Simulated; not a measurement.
# Si2N4Li6, r2SCAN: a self-consistent calculation at fixed positions

Program: an electronic-structure code (development build), plane waves with its own PAW datasets. The cell is a known structure type with other elements put in, at an estimated volume. It was generated, and needn't be a real material.

## Input

Lengths are in Å, energies in eV and positions fractional. Keys for the starting density, mixing and convergence are left out.

```yaml
crystal:
  lattice:
    - [4.814334, 0.0, 0.0]
    - [0.0, 4.814334, 0.0]
    - [0.0, 0.0, 5.452686]
  atoms:
    - { symbol: Si, position: [0.0, 0.0, 0.0] }
    - { symbol: Si, position: [0.5, 0.5, 0.5] }
    - { symbol: "N", position: [0.2962, 0.2962, 0.5] }
    - { symbol: "N", position: [0.2038, 0.7962, 0.0] }
    - { symbol: "N", position: [0.7038, 0.7038, 0.5] }
    - { symbol: "N", position: [0.7962, 0.2038, 0.0] }
    - { symbol: Li, position: [0.0, 0.5, 0.25] }
    - { symbol: Li, position: [0.0, 0.5, 0.75] }
    - { symbol: Li, position: [0.5, 0.0, 0.25] }
    - { symbol: Li, position: [0.5, 0.0, 0.75] }
    - { symbol: Li, position: [0.0, 0.0, 0.5] }
    - { symbol: Li, position: [0.5, 0.5, 0.0] }
kpoints:
  mp_grid: { grid: [4, 4, 4], shift: [0.0, 0.0, 0.5] }
magnetization:
  spin_polarized: false
scf:
  occupations: { method: fermi_dirac }
  lower_state_search: "off"
hamiltonian:
  pseudopotentials: { kind: paw }
  xc: r2scan
basis:
  ecutwfc: 500
```

## Result

- Free energy: -4046.2704 eV per cell, -337.1892 eV per atom (its zero depends on the PAW datasets)
- Energy extrapolated to zero smearing: -4046.2005 eV per cell
- Valence electrons: 46
- k-points at the start of the run: 12
- Spin: not polarised

Electrons near each atom are the smooth valence density's integral over a sphere (radii in Å: Si 1.40, N 1.02, Li 1.40). The spheres may overlap, only waves up to 11 Å⁻¹ are summed, and the values aren't ionic charges.

| Atom | Electrons |
|---|---|
| Si 1 | 7.07 |
| Si 2 | 7.07 |
| N 3 | 5.27 |
| N 4 | 5.27 |
| N 5 | 5.27 |
| N 6 | 5.27 |
| Li 7 | 3.09 |
| Li 8 | 3.09 |
| Li 9 | 3.09 |
| Li 10 | 3.09 |
| Li 11 | 3.15 |
| Li 12 | 3.15 |

Long-wave Fourier components of the smooth valence density, as its integral over the cell times exp(-iG·r), in electrons:

| h k l | d, Å | Re | Im |
|---|---|---|---|
| 0 1 1 | 3.609 | 3.72 | 0.00 |
| 0 1 -1 | 3.609 | 3.72 | 0.00 |
| 1 0 1 | 3.609 | 3.72 | 0.00 |
| 1 0 -1 | 3.609 | 3.72 | 0.00 |
| 1 1 0 | 3.404 | 0.09 | 0.00 |
| 1 -1 0 | 3.404 | 0.09 | 0.00 |
| 1 1 1 | 2.888 | 12.9 | 0.00 |
| 1 1 -1 | 2.888 | 12.9 | 0.00 |
| 1 -1 1 | 2.888 | -12.9 | 0.00 |
| 1 -1 -1 | 2.888 | -12.9 | 0.00 |
| 0 0 2 | 2.726 | 11.1 | 0.00 |
| 0 2 0 | 2.407 | 1.39 | 0.00 |
| 2 0 0 | 2.407 | 1.39 | 0.00 |
| 1 2 0 | 2.153 | 5.31 | 0.00 |

This state isn't known to be the ground state.
